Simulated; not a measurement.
# VRh2Sn, PBE +U with spin-orbit coupling: a self-consistent calculation at fixed positions

Program: an electronic-structure code (development build), plane waves with its own PAW datasets. The cell is strained, with displaced atoms. It was generated, and needn't be a real material.

## Input

Lengths are in Å, energies in eV and positions fractional. Keys for the starting density, mixing and convergence are left out.

```yaml
crystal:
  lattice:
    - [-0.019832, 3.030083, 3.146673]
    - [3.102552, -0.043771, 3.170612]
    - [3.051571, 3.003041, 0.007211]
  atoms:
    - { symbol: V, position: [0.523216, 0.53995, 0.47042], spin: 2, spin_axis: [0.98487, -0.11904, -0.12596] }
    - { symbol: Rh, position: [0.293944, 0.245685, 0.166148], spin: 1, spin_axis: [0.98487, -0.11904, -0.12596] }
    - { symbol: Rh, position: [0.729091, 0.683379, 0.784015], spin: 1, spin_axis: [0.98487, -0.11904, -0.12596] }
    - { symbol: Sn, position: [0.062498, 0.939866, 0.998294] }
kpoints:
  mp_grid: { grid: [5, 5, 5], shift: [0.0, 0.0, 0.0] }
magnetization:
  noncollinear: true
  spin_orbit: true
scf:
  occupations: { method: fermi_dirac }
hamiltonian:
  pseudopotentials: { kind: paw_fr }
  xc: pbe
  hubbard:
    projectors: all-electron-ortho-atomic
    sites: [{ species: V, l: d, u_eff: 4.23 }]
basis:
  ecutwfc: 420
```

## Result

- Free energy: -21744.8592 eV per cell, -5436.2148 eV per atom (its zero depends on the PAW datasets)
- Energy extrapolated to zero smearing: -21744.8234 eV per cell
- Valence electrons: 61
- k-points at the start of the run: 125
- Spin: spinor wavefunctions
- Total spin moment of the cell: about (1.8, 0.6, -1.5) μB

Electrons near each atom are the smooth valence density's integral over a sphere (radii in Å: V 1.40, Rh 1.40, Sn 1.40). The spheres may overlap, only waves up to 11 Å⁻¹ are summed, and the values aren't ionic charges. The spin moments are the program's own, under a smooth weight round each atom that overlaps its neighbours', so an atom can show some of a neighbour's spin and they needn't add up to the total.

| Atom | Electrons | Spin moment (x, y, z), μB |
|---|---|---|
| V 1 | 12.46 | 1.55, 0.54, -1.26 |
| Rh 2 | 16.61 | 0.01, 0.00, -0.01 |
| Rh 3 | 16.69 | 0.01, 0.00, 0.00 |
| Sn 4 | 12.78 | 0.01, 0.00, -0.01 |

Eigenvalues of the Hubbard occupation matrices (spin and orbital together):

- V 1 3d: 0.06 0.07 0.13 0.15 0.16 0.22 0.36 0.63 0.95 0.96

Long-wave Fourier components of the smooth valence density, as its integral over the cell times exp(-iG·r), in electrons:

| h k l | d, Å | Re | Im |
|---|---|---|---|
| 0 1 0 | 3.617 | -5.04 | 4.76 |
| 1 0 0 | 3.580 | -5.59 | -1.87 |
| 1 1 1 | 3.548 | 0.89 | 2.14 |
| 0 0 1 | 3.537 | 8.88 | -0.24 |
| 1 1 0 | 3.155 | -3.89 | -6.62 |
| 0 1 1 | 3.086 | -3.90 | -5.44 |
| 1 0 1 | 3.038 | -5.28 | -4.60 |
| 1 2 1 | 2.217 | 24.3 | 6.93 |
| 1 0 -1 | 2.195 | 23.9 | -7.27 |
| 0 1 -1 | 2.194 | 24.1 | 0.27 |
| 1 -1 0 | 2.190 | 25.1 | -7.79 |
| 2 1 1 | 2.183 | 25.6 | -1.01 |
| 1 1 2 | 2.140 | 24.2 | 6.09 |
| 1 2 0 | 1.904 | 6.71 | 7.54 |

This state isn't known to be the ground state.
